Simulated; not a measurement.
# S4GaInCd, PBE with spin-orbit coupling: a self-consistent calculation at fixed positions

Program: an electronic-structure code (development build), plane waves with its own PAW datasets. The cell is strained, with displaced atoms. It was generated, and needn't be a real material.

## Input

Lengths are in Å, energies in eV and positions fractional. Keys for the starting density, mixing and convergence are left out.

```yaml
crystal:
  lattice:
    - [3.789481, -0.084415, -0.045075]
    - [-1.967846, 3.326437, 0.067749]
    - [-0.14651, 0.169683, 12.280329]
  atoms:
    - { symbol: S, position: [0.990721, 0.985913, 0.348595] }
    - { symbol: S, position: [0.336934, 0.673032, 0.098544] }
    - { symbol: Ga, position: [0.295225, 0.660748, 0.29671] }
    - { symbol: In, position: [0.346272, 0.687199, 0.798404] }
    - { symbol: Cd, position: [0.977366, 0.985866, 0.53298] }
    - { symbol: S, position: [0.705907, 0.374543, 0.92419] }
    - { symbol: S, position: [0.342486, 0.678469, 0.608569] }
kpoints:
  mp_grid: { grid: [6, 6, 2], shift: [0.0, 0.0, 0.5] }
magnetization:
  noncollinear: true
  spin_orbit: true
scf:
  occupations: { method: fermi_dirac, width: 0.0132 }
hamiltonian:
  pseudopotentials: { kind: paw_fr }
  xc: pbe
basis:
  ecutwfc: 420
```

## Result

- Free energy: -21247.8941 eV per cell, -3035.4134 eV per atom (its zero depends on the PAW datasets)
- Energy extrapolated to zero smearing: -21247.8926 eV per cell
- Valence electrons: 70
- k-points at the start of the run: 36
- Spin: spinor wavefunctions, with every site's spin moment under 0.01 μB

Electrons near each atom are the smooth valence density's integral over a sphere (radii in Å: S 1.32, Ga 1.40, In 1.40, Cd 1.40). The spheres may overlap, only waves up to 11 Å⁻¹ are summed, and the values aren't ionic charges.

| Atom | Electrons |
|---|---|
| S 1 | 5.64 |
| S 2 | 5.00 |
| Ga 3 | 12.31 |
| In 4 | 11.49 |
| Cd 5 | 19.21 |
| S 6 | 5.09 |
| S 7 | 5.69 |

Long-wave Fourier components of the smooth valence density, as its integral over the cell times exp(-iG·r), in electrons:

| h k l | d, Å | Re | Im |
|---|---|---|---|
| 0 0 1 | 12.274 | -16.8 | 2.02 |
| 0 0 2 | 6.137 | 1.53 | 4.59 |
| 0 0 3 | 4.091 | -7.59 | 12.5 |
| 1 -1 0 | 3.344 | 2.01 | 17.3 |
| 0 1 0 | 3.281 | 4.25 | 20.3 |
| 1 -1 -1 | 3.254 | -17.4 | -4.51 |
| 1 0 0 | 3.219 | 5.80 | -15.6 |
| 1 -1 1 | 3.199 | -15.0 | -1.35 |
| 0 1 1 | 3.191 | -15.3 | -1.93 |
| 0 1 -1 | 3.149 | -17.7 | -4.66 |
| 1 0 -1 | 3.118 | -12.4 | 2.70 |
| 1 0 1 | 3.108 | -19.9 | -0.80 |
| 0 0 4 | 3.069 | 7.38 | -27.6 |
| 1 -1 -2 | 2.979 | 19.2 | -3.17 |

This state isn't known to be the ground state.
